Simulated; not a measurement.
# La4Co2O8, PBE: a self-consistent calculation at fixed positions

Program: an electronic-structure code (development build), plane waves with its own PAW datasets. The cell is strained, with displaced atoms. It was generated, and needn't be a real material.

## Input

Lengths are in Å, energies in eV and positions fractional. Keys for the starting density, mixing and convergence are left out.

```yaml
crystal:
  lattice:
    - [-5.515712, -0.032177, -0.071331]
    - [-0.032166, -5.433195, -0.003463]
    - [0.0976, 2.720556, 6.252832]
  atoms:
    - { symbol: La, position: [0.009365, 0.359259, 0.723206] }
    - { symbol: La, position: [0.491756, 0.863555, 0.718337] }
    - { symbol: La, position: [0.49132, 0.13992, 0.266046] }
    - { symbol: La, position: [0.999556, 0.646046, 0.287122] }
    - { symbol: Co, position: [0.018157, 0.00803, 0.006901] }
    - { symbol: Co, position: [0.492452, 0.512803, 0.001585] }
    - { symbol: O, position: [0.743685, 0.759362, 0.010306] }
    - { symbol: O, position: [0.254613, 0.735009, 0.977482] }
    - { symbol: O, position: [0.250584, 0.244601, 0.987638] }
    - { symbol: O, position: [0.748187, 0.247844, 0.011819] }
    - { symbol: O, position: [0.006277, 0.164422, 0.313696] }
    - { symbol: O, position: [0.525824, 0.663136, 0.31268] }
    - { symbol: O, position: [0.513865, 0.344115, 0.680851] }
    - { symbol: O, position: [0.000685, 0.841926, 0.688443] }
kpoints:
  mp_grid: { grid: [3, 4, 3], shift: [0.0, 0.5, 0.0] }
magnetization:
  spin_polarized: false
scf:
  occupations: { method: fermi_dirac }
  lower_state_search: "off"
hamiltonian:
  pseudopotentials: { kind: paw }
  xc: pbe
basis:
  ecutwfc: 420
```

## Result

- Free energy: -39806.9929 eV per cell, -2843.3566 eV per atom (its zero depends on the PAW datasets)
- Energy extrapolated to zero smearing: -39806.9150 eV per cell
- Valence electrons: 126
- k-points at the start of the run: 18
- Spin: not polarised

Electrons near each atom are the smooth valence density's integral over a sphere (radii in Å: La 1.40, Co 1.39, O 0.95). The spheres may overlap, only waves up to 11 Å⁻¹ are summed, and the values aren't ionic charges.

| Atom | Electrons |
|---|---|
| La 1 | 8.22 |
| La 2 | 8.21 |
| La 3 | 8.24 |
| La 4 | 8.21 |
| Co 5 | 17.76 |
| Co 6 | 17.81 |
| O 7 | 5.69 |
| O 8 | 5.78 |
| O 9 | 5.75 |
| O 10 | 5.69 |
| O 11 | 5.63 |
| O 12 | 5.63 |
| O 13 | 5.61 |
| O 14 | 5.62 |

Long-wave Fourier components of the smooth valence density, as the integral over the cell of the density times exp(-iG·r), in electrons:

| h k l | d, Å | Re | Im |
|---|---|---|---|
| 0 0 1 | 6.250 | 39.2 | -0.45 |
| 1 0 0 | 5.514 | -0.48 | -2.55 |
| 0 1 -1 | 4.984 | 1.00 | 0.45 |
| 0 1 0 | 4.981 | 0.38 | 0.45 |
| 1 0 -1 | 4.189 | -3.36 | -2.27 |
| 1 0 1 | 4.082 | 1.38 | -2.73 |
| 1 1 -1 | 3.737 | 25.1 | -2.94 |
| 1 1 0 | 3.697 | 23.3 | -3.24 |
| 1 -1 0 | 3.695 | 24.9 | 0.82 |
| 1 -1 1 | 3.659 | 23.8 | -0.17 |
| 0 1 -2 | 3.308 | 1.22 | 2.01 |
| 0 1 1 | 3.304 | 0.11 | -0.68 |
| 0 0 2 | 3.125 | 14.7 | -1.13 |
| 1 1 -2 | 2.872 | 20.3 | 0.41 |

This state isn't known to be the ground state. Spin polarisation was switched off, and a magnetic state may lie much lower.
